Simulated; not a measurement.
# V2Cr4O8, PBE +U: a self-consistent calculation at fixed positions

Program: an electronic-structure code (development build), plane waves with its own PAW datasets. The cell is a known structure type with other elements put in, at an estimated volume. It was generated, and needn't be a real material.

## Input

Lengths are in Å, energies in eV and positions fractional. Keys for the starting density, mixing and convergence are left out.

```yaml
crystal:
  lattice:
    - [0.0, 4.20579709, 4.20579709]
    - [4.20579709, 0.0, 4.20579709]
    - [4.20579709, 4.20579709, 0.0]
  atoms:
    - { symbol: V, position: [0.125, 0.125, 0.125], spin: 2.0 }
    - { symbol: V, position: [0.875, 0.875, 0.875], spin: 2.0 }
    - { symbol: Cr, position: [0.5, 0.5, 0.5], spin: 3.0 }
    - { symbol: Cr, position: [0.0, 0.5, 0.5], spin: 3.0 }
    - { symbol: Cr, position: [0.5, 0.5, 0.0], spin: 3.0 }
    - { symbol: Cr, position: [0.5, 0.0, 0.5], spin: 3.0 }
    - { symbol: O, position: [0.2669, 0.2669, 0.2669] }
    - { symbol: O, position: [0.3007, 0.7331, 0.7331] }
    - { symbol: O, position: [0.2669, 0.2669, 0.6993] }
    - { symbol: O, position: [0.7331, 0.3007, 0.7331] }
    - { symbol: O, position: [0.6993, 0.2669, 0.2669] }
    - { symbol: O, position: [0.7331, 0.7331, 0.7331] }
    - { symbol: O, position: [0.2669, 0.6993, 0.2669] }
    - { symbol: O, position: [0.7331, 0.7331, 0.3007] }
kpoints:
  mp_grid: { grid: [4, 4, 4], shift: [0.0, 0.0, 0.0] }
magnetization:
  spin_polarized: true
scf:
  occupations: { method: gaussian, width: 0.1149 }
hamiltonian:
  pseudopotentials: { kind: paw }
  xc: pbe
  hubbard:
    projectors: all-electron-ortho-atomic
    sites:
      - { species: Cr, l: d, u: 6.09, j: 0.92 }
      - { species: V, l: d, u: 7.04, j: 0.49 }
basis:
  ecutwfc: 420
```

## Result

- Free energy: -23866.0444 eV per cell, -1704.7175 eV per atom (its zero depends on the PAW datasets)
- Energy extrapolated to zero smearing: -23866.0444 eV per cell
- Valence electrons: 130
- k-points at the start of the run: 36 (the crystal's symmetry wasn't imposed)
- Spin: collinear
- Total spin moment of the cell: about 6.0 μB

Electrons near each atom are the smooth valence density's integral over a sphere (radii in Å: V 1.40, Cr 1.40, O 0.95). The spheres may overlap, only waves up to 11 Å⁻¹ are summed, and the values aren't ionic charges. The spin moments are the program's own, from other spheres that don't overlap.

| Atom | Electrons | Spin moment, μB |
|---|---|---|
| V 1 | 12.15 | -2.19 |
| V 2 | 12.15 | -2.19 |
| Cr 3 | 14.23 | 2.37 |
| Cr 4 | 14.23 | 2.37 |
| Cr 5 | 14.24 | 2.37 |
| Cr 6 | 14.24 | 2.37 |
| O 7 | 5.83 | 0.01 |
| O 8 | 5.83 | 0.01 |
| O 9 | 5.84 | 0.01 |
| O 10 | 5.84 | 0.01 |
| O 11 | 5.83 | 0.01 |
| O 12 | 5.83 | 0.01 |
| O 13 | 5.83 | 0.01 |
| O 14 | 5.83 | 0.01 |

Long-wave Fourier components of the smooth valence density, as its integral over the cell times exp(-iG·r), in electrons:

| h k l | d, Å | Re | Im |
|---|---|---|---|
| 0 0 1 | 4.856 | -15.2 | -0.04 |
| 0 1 0 | 4.856 | -15.2 | 0.04 |
| 1 0 0 | 4.856 | -15.1 | 0.00 |
| 1 1 1 | 4.856 | 15.1 | 0.00 |
| 0 1 1 | 4.206 | -0.09 | 0.00 |
| 0 1 -1 | 2.974 | 18.1 | 0.12 |
| 1 0 -1 | 2.974 | 18.2 | 0.06 |
| 1 1 2 | 2.974 | -18.2 | 0.06 |
| 1 2 1 | 2.974 | -18.2 | -0.06 |
| 1 -1 0 | 2.974 | 18.2 | -0.06 |
| 2 1 1 | 2.974 | -18.3 | 0.00 |
| 0 1 2 | 2.536 | -25.2 | 0.06 |
| 0 2 1 | 2.536 | -25.2 | -0.06 |
| 1 0 2 | 2.536 | -25.1 | 0.06 |

This state isn't known to be the ground state.
